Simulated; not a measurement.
# Te8K4Gd4Sb, a composed functional: a self-consistent calculation at fixed positions

Program: an electronic-structure code (development build), plane waves with its own PAW datasets. The cell is a crystal's, with a point defect. It was generated, and needn't be a real material.

## Input

Lengths are in Å, energies in eV and positions fractional. Keys for the starting density, mixing and convergence are left out.

```yaml
crystal:
  lattice:
    - [4.54634, 8.329794, -0.13089]
    - [-4.629159, 8.37761, 0.324001]
    - [1.875065, 1.481287, 8.250017]
  atoms:
    - { symbol: Te, position: [0.233164, 0.133784, 0.772493] }
    - { symbol: Te, position: [0.240903, 0.624305, 0.794399] }
    - { symbol: Te, position: [0.732318, 0.130262, 0.793208] }
    - { symbol: Te, position: [0.743291, 0.620875, 0.793022] }
    - { symbol: Te, position: [0.261342, 0.37452, 0.205357] }
    - { symbol: Te, position: [0.272641, 0.87006, 0.221056] }
    - { symbol: Te, position: [0.747953, 0.374349, 0.209322] }
    - { symbol: Te, position: [0.770095, 0.878062, 0.213455] }
    - { symbol: K, position: [0.004238, 0.241998, 0.510739] }
    - { symbol: K, position: [0.003005, 0.75357, 0.499064] }
    - { symbol: K, position: [0.507514, 0.247651, 0.483292] }
    - { symbol: K, position: [0.500074, 0.741489, 0.50194] }
    - { symbol: Gd, position: [0.003527, 0.000616, 0.993372] }
    - { symbol: Gd, position: [0.011541, 0.505979, 0.989921] }
    - { symbol: Gd, position: [0.516975, 0.002354, 0.99682] }
    - { symbol: Gd, position: [0.492149, 0.506974, 0.012645] }
    - { symbol: Sb, position: [0.858752, 0.606364, 0.330876] }
kpoints:
  mp_grid: { grid: [3, 3, 2], shift: [0.5, 0.5, 0.0] }
magnetization:
  spin_polarized: false
scf:
  occupations: { method: fermi_dirac, width: 0.0741 }
  lower_state_search: "off"
hamiltonian:
  pseudopotentials: { kind: paw }
  xc: { exchange: rpbe, correlation: pbe }
basis:
  ecutwfc: 420
```

## Result

- Free energy: -105933.9082 eV per cell, -6231.4064 eV per atom (its zero depends on the PAW datasets)
- Energy extrapolated to zero smearing: -105933.2384 eV per cell
- Valence electrons: 251
- k-points at the start of the run: 10
- Spin: not polarised

Electrons near each atom are the smooth valence density's integral over a sphere (radii in Å: Te 1.40, K 1.40, Gd 1.40, Sb 1.40). The spheres may overlap, only waves up to 11 Å⁻¹ are summed, and the values aren't ionic charges.

| Atom | Electrons |
|---|---|
| Te 1 | 14.16 |
| Te 2 | 14.20 |
| Te 3 | 14.20 |
| Te 4 | 14.16 |
| Te 5 | 14.18 |
| Te 6 | 14.16 |
| Te 7 | 14.16 |
| Te 8 | 14.34 |
| K 9 | 7.84 |
| K 10 | 7.86 |
| K 11 | 7.83 |
| K 12 | 7.87 |
| Gd 13 | 15.72 |
| Gd 14 | 15.84 |
| Gd 15 | 15.73 |
| Gd 16 | 15.76 |
| Sb 17 | 13.31 |

Long-wave Fourier components of the smooth valence density, as its integral over the cell times exp(-iG·r), in electrons:

| h k l | d, Å | Re | Im |
|---|---|---|---|
| 0 0 1 | 8.315 | 54.6 | -11.4 |
| 1 1 0 | 8.207 | -10.9 | 1.64 |
| 0 1 0 | 8.070 | -11.8 | 8.34 |
| 1 0 0 | 7.782 | 7.37 | 9.86 |
| 1 0 1 | 6.510 | 4.74 | -5.48 |
| 1 1 1 | 6.478 | 5.88 | 14.5 |
| 0 1 -1 | 5.985 | -6.41 | -12.0 |
| 0 1 1 | 5.615 | 10.1 | 5.74 |
| 1 1 -1 | 5.361 | 6.12 | -0.03 |
| 1 0 -1 | 5.106 | -12.5 | -1.47 |
| 1 2 0 | 4.773 | 10.8 | -3.72 |
| 2 1 0 | 4.595 | -9.92 | -9.45 |
| 1 -1 0 | 4.523 | 0.24 | -9.20 |
| 2 1 1 | 4.519 | -0.20 | 11.3 |

This state isn't known to be the ground state.
